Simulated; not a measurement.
# AlAs, r2SCAN: a self-consistent calculation at fixed positions

Program: an electronic-structure code (development build), plane waves with its own PAW datasets. The cell is a known structure type with other elements put in, at an estimated volume. It was generated, and needn't be a real material.

## Input

Lengths are in Å, energies in eV and positions fractional. Keys for the starting density, mixing and convergence are left out.

```yaml
crystal:
  lattice:
    - [0.0, 2.666586, 2.666586]
    - [2.666586, 0.0, 2.666586]
    - [2.666586, 2.666586, 0.0]
  atoms:
    - { symbol: Al, position: [0.0, 0.0, 0.0] }
    - { symbol: As, position: [0.5, 0.5, 0.5] }
kpoints:
  mp_grid: { grid: [6, 6, 6], shift: [0.0, 0.0, 0.0] }
magnetization:
  spin_polarized: false
scf:
  occupations: { method: fermi_dirac, width: 0.0957 }
  lower_state_search: "off"
hamiltonian:
  pseudopotentials: { kind: paw }
  xc: r2scan
basis:
  ecutwfc: 500
```

## Result

- Free energy: -5405.4890 eV per cell, -2702.7445 eV per atom (its zero depends on the PAW datasets)
- Energy extrapolated to zero smearing: -5405.4727 eV per cell
- Valence electrons: 18
- k-points at the start of the run: 16
- Spin: not polarised

Electrons near each atom are the smooth valence density's integral over a sphere (radii in Å: Al 1.40, As 1.40). The spheres may overlap, only waves up to 11 Å⁻¹ are summed, and the values aren't ionic charges.

| Atom | Electrons |
|---|---|
| Al 1 | 1.96 |
| As 2 | 14.24 |

Long-wave Fourier components of the smooth valence density, as the integral over the cell of the density times exp(-iG·r), in electrons:

| h k l | d, Å | Re | Im |
|---|---|---|---|
| 0 0 1 | 3.079 | -9.79 | 0.00 |
| 0 1 0 | 3.079 | -9.79 | 0.00 |
| 1 0 0 | 3.079 | -9.79 | 0.00 |
| 1 1 1 | 3.079 | -9.79 | 0.00 |
| 0 1 1 | 2.667 | 9.45 | 0.00 |
| 1 0 1 | 2.667 | 9.45 | 0.00 |
| 1 1 0 | 2.667 | 9.45 | 0.00 |
| 0 1 -1 | 1.886 | 6.51 | 0.00 |
| 1 0 -1 | 1.886 | 6.51 | 0.00 |
| 1 1 2 | 1.886 | 6.51 | 0.00 |
| 1 2 1 | 1.886 | 6.51 | 0.00 |
| 1 -1 0 | 1.886 | 6.51 | 0.00 |
| 2 1 1 | 1.886 | 6.51 | 0.00 |
| 0 1 2 | 1.608 | -5.67 | 0.00 |

This state isn't known to be the ground state.
